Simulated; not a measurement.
# Nb3In6, PBE: a self-consistent calculation at fixed positions

Program: an electronic-structure code (development build), plane waves with its own PAW datasets. The cell is a known structure type with other elements put in, at an estimated volume. It was generated, and needn't be a real material.

## Input

Lengths are in Å, energies in eV and positions fractional. Keys for the starting density, mixing and convergence are left out.

```yaml
crystal:
  lattice:
    - [2.69508, 4.668013, 0.0]
    - [-2.69508, 4.668013, 0.0]
    - [0.0, 0.0, 7.360184]
  atoms:
    - { symbol: Nb, position: [0.5, 0.5, 0.5] }
    - { symbol: Nb, position: [0.5, 0.0, 0.83333] }
    - { symbol: Nb, position: [0.0, 0.5, 0.16667] }
    - { symbol: In, position: [0.16667, 0.16667, 0.5] }
    - { symbol: In, position: [0.83333, 0.33334, 0.83333] }
    - { symbol: In, position: [0.66666, 0.16667, 0.16667] }
    - { symbol: In, position: [0.83333, 0.83333, 0.5] }
    - { symbol: In, position: [0.16667, 0.66666, 0.83333] }
    - { symbol: In, position: [0.33334, 0.83333, 0.16667] }
kpoints:
  mp_grid: { grid: [4, 4, 3], shift: [0.0, 0.0, 0.0] }
magnetization:
  spin_polarized: false
scf:
  occupations: { method: gaussian, width: 0.0152 }
  lower_state_search: "off"
hamiltonian:
  pseudopotentials: { kind: paw }
  xc: pbe
basis:
  ecutwfc: 420
```

## Result

- Free energy: -47241.4757 eV per cell, -5249.0529 eV per atom (its zero depends on the PAW datasets)
- Energy extrapolated to zero smearing: -47241.4749 eV per cell
- Valence electrons: 117
- k-points at the start of the run: 8
- Spin: not polarised

Electrons near each atom are the smooth valence density's integral over a sphere (radii in Å: Nb 1.40, In 1.40). The spheres may overlap, only waves up to 11 Å⁻¹ are summed, and the values aren't ionic charges.

| Atom | Electrons |
|---|---|
| Nb 1 | 11.18 |
| Nb 2 | 11.18 |
| Nb 3 | 11.18 |
| In 4 | 11.64 |
| In 5 | 11.64 |
| In 6 | 11.64 |
| In 7 | 11.64 |
| In 8 | 11.64 |
| In 9 | 11.64 |

Long-wave Fourier components of the smooth valence density, as its integral over the cell times exp(-iG·r), in electrons:

| h k l | d, Å | Re | Im |
|---|---|---|---|
| 1 1 0 | 4.668 | 0.34 | 0.00 |
| 0 1 0 | 4.668 | 0.34 | 0.00 |
| 1 0 0 | 4.668 | 0.34 | 0.00 |
| 1 1 1 | 3.942 | 1.08 | 0.00 |
| 1 1 -1 | 3.942 | 1.08 | 0.00 |
| 0 1 1 | 3.942 | -0.54 | -0.94 |
| 0 1 -1 | 3.942 | -0.54 | 0.94 |
| 1 0 1 | 3.942 | -0.54 | 0.94 |
| 1 0 -1 | 3.942 | -0.54 | -0.94 |
| 0 1 2 | 2.890 | 0.91 | -1.57 |
| 0 1 -2 | 2.890 | 0.91 | 1.57 |
| 1 0 2 | 2.890 | 0.91 | 1.57 |
| 1 0 -2 | 2.890 | 0.91 | -1.57 |
| 1 1 2 | 2.890 | -1.81 | 0.00 |

This state isn't known to be the ground state.
